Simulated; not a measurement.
# PCd, BLYP: a self-consistent calculation at fixed positions

Program: an electronic-structure code (development build), plane waves with its own PAW datasets. The cell is disordered. It was generated, and needn't be a real material.

## Input

Lengths are in Å, energies in eV and positions fractional. Keys for the starting density, mixing and convergence are left out.

```yaml
crystal:
  lattice:
    - [3.683218, -0.109772, -0.079288]
    - [0.052887, 3.782726, 0.007178]
    - [-0.471875, -0.326279, 3.497095]
  atoms:
    - { symbol: P, position: [0.883039, 0.786475, 0.74669] }
    - { symbol: Cd, position: [0.411247, 0.331617, 0.153185] }
kpoints:
  mp_grid: { grid: [5, 5, 5], shift: [0.5, 0.0, 0.0] }
magnetization:
  spin_polarized: false
scf:
  occupations: { method: fermi_dirac }
  lower_state_search: "off"
hamiltonian:
  pseudopotentials: { kind: paw }
  xc: blyp
basis:
  ecutwfc: 420
```

## Result

- Free energy: -9028.7300 eV per cell, -4514.3650 eV per atom (its zero depends on the PAW datasets)
- Energy extrapolated to zero smearing: -9028.7064 eV per cell
- Valence electrons: 25
- k-points at the start of the run: 63
- Spin: not polarised

Electrons near each atom are the smooth valence density's integral over a sphere (radii in Å: P 1.39, Cd 1.40). The spheres may overlap, only waves up to 11 Å⁻¹ are summed, and the values aren't ionic charges.

| Atom | Electrons |
|---|---|
| P 1 | 4.05 |
| Cd 2 | 18.56 |

Long-wave Fourier components of the smooth valence density, as its integral over the cell times exp(-iG·r), in electrons:

| h k l | d, Å | Re | Im |
|---|---|---|---|
| 0 1 0 | 3.765 | -6.91 | -10.8 |
| 1 0 0 | 3.642 | -10.9 | -6.27 |
| 0 0 1 | 3.487 | 8.38 | -9.73 |
| 1 0 -1 | 2.737 | 0.26 | -13.6 |
| 0 1 -1 | 2.690 | 6.64 | -11.5 |
| 1 -1 0 | 2.658 | 11.8 | -6.61 |
| 1 1 0 | 2.579 | -1.08 | 13.0 |
| 0 1 1 | 2.445 | -12.3 | -0.90 |
| 1 0 1 | 2.345 | -10.6 | 4.89 |
| 1 1 -1 | 2.271 | -8.46 | 6.03 |
| 1 -1 -1 | 2.161 | 8.77 | 4.12 |
| 1 -1 1 | 2.070 | 1.23 | -9.28 |
| 1 1 1 | 1.920 | 6.82 | 5.28 |
| 0 2 0 | 1.883 | -4.57 | 7.38 |

This state isn't known to be the ground state.
